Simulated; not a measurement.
# Sr3As3Na3, r2SCAN: a self-consistent calculation at fixed positions

Program: an electronic-structure code (development build), plane waves with its own PAW datasets. The cell is strained, with displaced atoms. It was generated, and needn't be a real material.

## Input

Lengths are in Å, energies in eV and positions fractional. Keys for the starting density, mixing and convergence are left out.

```yaml
crystal:
  lattice:
    - [3.814207, 6.603225, 0.046062]
    - [-3.939373, 6.67549, 0.059218]
    - [-0.007705, 0.035597, 4.527175]
  atoms:
    - { symbol: Sr, position: [0.581983, 0.400793, 0.51661] }
    - { symbol: Sr, position: [0.417151, 0.997182, 0.51177] }
    - { symbol: Sr, position: [0.005316, 0.594375, 0.505243] }
    - { symbol: As, position: [0.994086, 0.015628, 0.506767] }
    - { symbol: As, position: [0.341561, 0.328447, 0.012018] }
    - { symbol: As, position: [0.681784, 0.657334, 0.009416] }
    - { symbol: Na, position: [0.237267, 0.757414, 0.98108] }
    - { symbol: Na, position: [0.759767, 0.009249, 0.014302] }
    - { symbol: Na, position: [0.989859, 0.235845, 0.004886] }
kpoints:
  mp_grid: { grid: [3, 3, 4], shift: [0.0, 0.5, 0.0] }
magnetization:
  spin_polarized: false
scf:
  occupations: { method: gaussian, width: 0.1603 }
  lower_state_search: "off"
hamiltonian:
  pseudopotentials: { kind: paw }
  xc: r2scan
basis:
  ecutwfc: 500
```

## Result

- Free energy: -29734.2615 eV per cell, -3303.8068 eV per atom (its zero depends on the PAW datasets)
- Energy extrapolated to zero smearing: -29734.2615 eV per cell
- Valence electrons: 102
- k-points at the start of the run: 19
- Spin: not polarised

Electrons near each atom are the smooth valence density's integral over a sphere (radii in Å: Sr 1.40, As 1.40, Na 1.40). The spheres may overlap, only waves up to 11 Å⁻¹ are summed, and the values aren't ionic charges.

| Atom | Electrons |
|---|---|
| Sr 1 | 8.06 |
| Sr 2 | 8.02 |
| Sr 3 | 8.03 |
| As 4 | 14.17 |
| As 5 | 14.15 |
| As 6 | 14.11 |
| Na 7 | 8.36 |
| Na 8 | 8.40 |
| Na 9 | 8.40 |

Long-wave Fourier components of the smooth valence density, as the integral over the cell of the density times exp(-iG·r), in electrons:

| h k l | d, Å | Re | Im |
|---|---|---|---|
| 0 1 0 | 6.750 | 3.70 | -2.53 |
| 1 0 0 | 6.641 | 3.91 | 1.76 |
| 1 1 0 | 6.638 | 4.75 | 1.32 |
| 0 0 1 | 4.527 | 15.4 | 0.23 |
| 1 -1 0 | 3.876 | 20.5 | 1.00 |
| 1 2 0 | 3.874 | 22.3 | -1.53 |
| 2 1 0 | 3.813 | 23.2 | -4.59 |
| 0 1 1 | 3.778 | -12.7 | 0.65 |
| 1 1 1 | 3.768 | -9.72 | 2.34 |
| 1 0 1 | 3.749 | -9.02 | 1.46 |
| 0 1 -1 | 3.741 | -10.5 | -0.25 |
| 1 0 -1 | 3.731 | -11.6 | 0.74 |
| 1 1 -1 | 3.713 | -10.9 | -1.85 |
| 0 2 0 | 3.375 | 2.41 | -4.12 |

This state isn't known to be the ground state.
